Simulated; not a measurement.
# Pt3Tb, a composed functional: a self-consistent calculation at fixed positions

Program: an electronic-structure code (development build), plane waves with its own PAW datasets. The cell matches entry 1523784 of the Crystallography Open Database, at 1.013 times its volume per atom.

## Input

Lengths are in Å, energies in eV and positions fractional. Keys for the starting density, mixing and convergence are left out.

```yaml
crystal:
  lattice:
    - [4.100042, 0.0, 0.0]
    - [0.0, 4.100042, 0.0]
    - [0.0, 0.0, 4.100042]
  atoms:
    - { symbol: Pt, position: [0.0, 0.5, 0.5] }
    - { symbol: Pt, position: [0.5, 0.0, 0.5] }
    - { symbol: Pt, position: [0.5, 0.5, 0.0] }
    - { symbol: Tb, position: [0.0, 0.0, 0.0] }
kpoints:
  mp_grid: { grid: [3, 3, 3], shift: [0, 0, 0] }
magnetization:
  spin_polarized: false
scf:
  occupations: { method: fermi_dirac, width: 0.0821 }
hamiltonian:
  pseudopotentials: { kind: paw }
  xc: { preset: r2scan0, exx: 0.083 }
basis:
  ecutwfc: 500
```

## Result

The hybrid ran on the mesh above. Its free energy and density were then corrected to a 5×5×5 mesh, by adding the change that an r2SCAN run showed between the two meshes.

- Free energy: -47560.7553 eV per cell, -11890.1888 eV per atom (its zero depends on the PAW datasets)
- Valence electrons: 73
- Spin: not polarised

Electrons near each atom are the smooth valence density's integral over a sphere (radii in Å: Pt 1.40, Tb 1.40). The spheres may overlap, only waves up to 11 Å⁻¹ are summed, and the values aren't ionic charges.

| Atom | Electrons |
|---|---|
| Pt 1 | 17.06 |
| Pt 2 | 17.06 |
| Pt 3 | 17.06 |
| Tb 4 | 16.97 |

Long-wave Fourier components of the smooth valence density, as its integral over the cell times exp(-iG·r), in electrons:

| h k l | d, Å | Re | Im |
|---|---|---|---|
| 0 0 1 | 4.100 | 0.46 | 0.00 |
| 0 1 0 | 4.100 | 0.46 | 0.00 |
| 1 0 0 | 4.100 | 0.46 | 0.00 |
| 0 1 1 | 2.899 | 0.66 | 0.00 |
| 0 1 -1 | 2.899 | 0.66 | 0.00 |
| 1 0 1 | 2.899 | 0.66 | 0.00 |
| 1 0 -1 | 2.899 | 0.66 | 0.00 |
| 1 1 0 | 2.899 | 0.66 | 0.00 |
| 1 -1 0 | 2.899 | 0.66 | 0.00 |
| 1 1 1 | 2.367 | 34.1 | 0.00 |
| 1 1 -1 | 2.367 | 34.1 | 0.00 |
| 1 -1 1 | 2.367 | 34.1 | 0.00 |
| 1 -1 -1 | 2.367 | 34.1 | 0.00 |
| 0 0 2 | 2.050 | 27.8 | 0.00 |

This state isn't known to be the ground state.
